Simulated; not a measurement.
# TmGa3, r2SCAN +U: a self-consistent calculation at fixed positions

Program: an electronic-structure code (development build), plane waves with its own PAW datasets. The cell is a slab in vacuum. It was generated, and needn't be a real material.

## Input

Lengths are in Å, energies in eV and positions fractional. Keys for the starting density, mixing and convergence are left out.

```yaml
crystal:
  lattice:
    - [5.897451, 0.0, 0.0]
    - [0.057289, 4.171351, 0.0]
    - [0.0, 0.0, 11.748977]
  atoms:
    - { symbol: Tm, position: [0.880009, 0.02694, 0.073421] }
    - { symbol: Ga, position: [0.143041, 0.521644, 0.185577] }
    - { symbol: Ga, position: [0.618834, 0.494811, 0.173803] }
    - { symbol: Ga, position: [0.369409, 0.98599, 0.068623] }
kpoints:
  mp_grid: { grid: [3, 4, 1], shift: [0.0, 0.5, 0.0] }
magnetization:
  spin_polarized: false
scf:
  occupations: { method: gaussian, width: 0.2602 }
hamiltonian:
  pseudopotentials: { kind: paw }
  xc: r2scan
  hubbard:
    projectors: all-electron-ortho-atomic
    sites: [{ species: Tm, l: f, u_eff: 7.45 }]
basis:
  ecutwfc: 500
```

## Result

- Free energy: -24289.0973 eV per cell, -6072.2743 eV per atom (its zero depends on the PAW datasets)
- Energy extrapolated to zero smearing: -24289.0046 eV per cell
- Valence electrons: 62
- k-points at the start of the run: 6
- Spin: not polarised

Electrons near each atom are the smooth valence density's integral over a sphere (radii in Å: Tm 1.40, Ga 1.40). The spheres may overlap, only waves up to 11 Å⁻¹ are summed, and the values aren't ionic charges.

| Atom | Electrons |
|---|---|
| Tm 1 | 20.81 |
| Ga 2 | 11.83 |
| Ga 3 | 11.87 |
| Ga 4 | 11.88 |

Eigenvalues of the Hubbard occupation matrices (for one spin):

- Tm 1 4f: 0.25 1.00 1.00 1.00 1.00 1.00 1.00

Long-wave Fourier components of the smooth valence density, as its integral over the cell times exp(-iG·r), in electrons:

| h k l | d, Å | Re | Im |
|---|---|---|---|
| 0 0 1 | 11.749 | 42.1 | -38.1 |
| 1 0 0 | 5.897 | 5.42 | 4.05 |
| 0 0 2 | 5.875 | 5.13 | -43.1 |
| 1 0 1 | 5.270 | 5.99 | 2.18 |
| 1 0 -1 | 5.270 | 3.41 | 6.85 |
| 0 1 0 | 4.171 | 7.57 | -1.08 |
| 1 0 2 | 4.162 | 7.38 | 0.32 |
| 1 0 -2 | 4.162 | -0.90 | 7.80 |
| 0 1 1 | 3.931 | 16.2 | 4.76 |
| 0 1 -1 | 3.931 | 16.3 | -7.68 |
| 0 0 3 | 3.916 | -13.8 | -22.9 |
| 1 1 0 | 3.428 | 10.3 | 3.48 |
| 0 1 2 | 3.401 | 27.3 | -7.55 |
| 0 1 -2 | 3.401 | 29.2 | 3.89 |

This state isn't known to be the ground state.
